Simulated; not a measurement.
# Th2C2, HSE06 with spin-orbit coupling: a self-consistent calculation at fixed positions

Program: an electronic-structure code (development build), plane waves with its own PAW datasets. The cell is strained, with displaced atoms. It was generated, and needn't be a real material.

## Input

Lengths are in Å, energies in eV and positions fractional. Keys for the starting density, mixing and convergence are left out.

```yaml
crystal:
  lattice:
    - [-2.891637, -0.015779, 2.800848]
    - [2.805996, -0.092876, 2.715207]
    - [-0.077097, 6.126838, -0.108654]
  atoms:
    - { symbol: Th, position: [0.971717, 0.979085, 0.066156] }
    - { symbol: Th, position: [0.492768, 0.503924, 0.538879] }
    - { symbol: C, position: [0.959551, 0.001397, 0.446152] }
    - { symbol: C, position: [0.463511, 0.490996, 0.984454] }
kpoints:
  mp_grid: { grid: [3, 3, 2], shift: [0, 0, 0] }
magnetization:
  noncollinear: true
  spin_orbit: true
scf:
  occupations: { method: gaussian, width: 0.0612 }
hamiltonian:
  pseudopotentials: { kind: paw_fr }
  xc: hse06
basis:
  ecutwfc: 420
```

## Result

The hybrid ran on the mesh above. Its free energy and density were then corrected to a 5×5×3 mesh, by adding the change that a PBE run showed between the two meshes.

- Free energy: -27037.8304 eV per cell, -6759.4576 eV per atom (its zero depends on the PAW datasets)
- Valence electrons: 32
- k-points at the start of the run: 10
- Spin: spinor wavefunctions, with every site's spin moment under 0.01 μB

Electrons near each atom are the smooth valence density's integral over a sphere (radii in Å: Th 1.40, C 1.06). The spheres may overlap, only waves up to 11 Å⁻¹ are summed, and the values aren't ionic charges.

| Atom | Electrons |
|---|---|
| Th 1 | 8.43 |
| Th 2 | 8.29 |
| C 3 | 3.59 |
| C 4 | 3.43 |

Long-wave Fourier components of the smooth valence density, as the integral over the cell of the density times exp(-iG·r), in electrons:

| h k l | d, Å | Re | Im |
|---|---|---|---|
| 0 0 1 | 6.122 | -0.22 | -2.32 |
| 1 0 0 | 4.024 | -0.04 | 0.90 |
| 0 1 0 | 3.900 | 0.03 | 0.70 |
| 1 0 -1 | 3.376 | 2.79 | 3.84 |
| 0 1 -1 | 3.359 | 3.07 | 4.55 |
| 1 0 1 | 3.349 | 4.09 | -4.51 |
| 0 1 1 | 3.223 | 3.21 | -3.66 |
| 0 0 2 | 3.061 | 10.5 | -2.55 |
| 1 -1 0 | 2.847 | 11.2 | 1.44 |
| 1 1 0 | 2.756 | 10.3 | 2.16 |
| 1 -1 1 | 2.609 | 0.09 | -1.15 |
| 1 -1 -1 | 2.555 | -0.21 | 0.65 |
| 1 1 -1 | 2.549 | -0.64 | 1.54 |
| 1 1 1 | 2.478 | 0.18 | -0.10 |

This state isn't known to be the ground state.
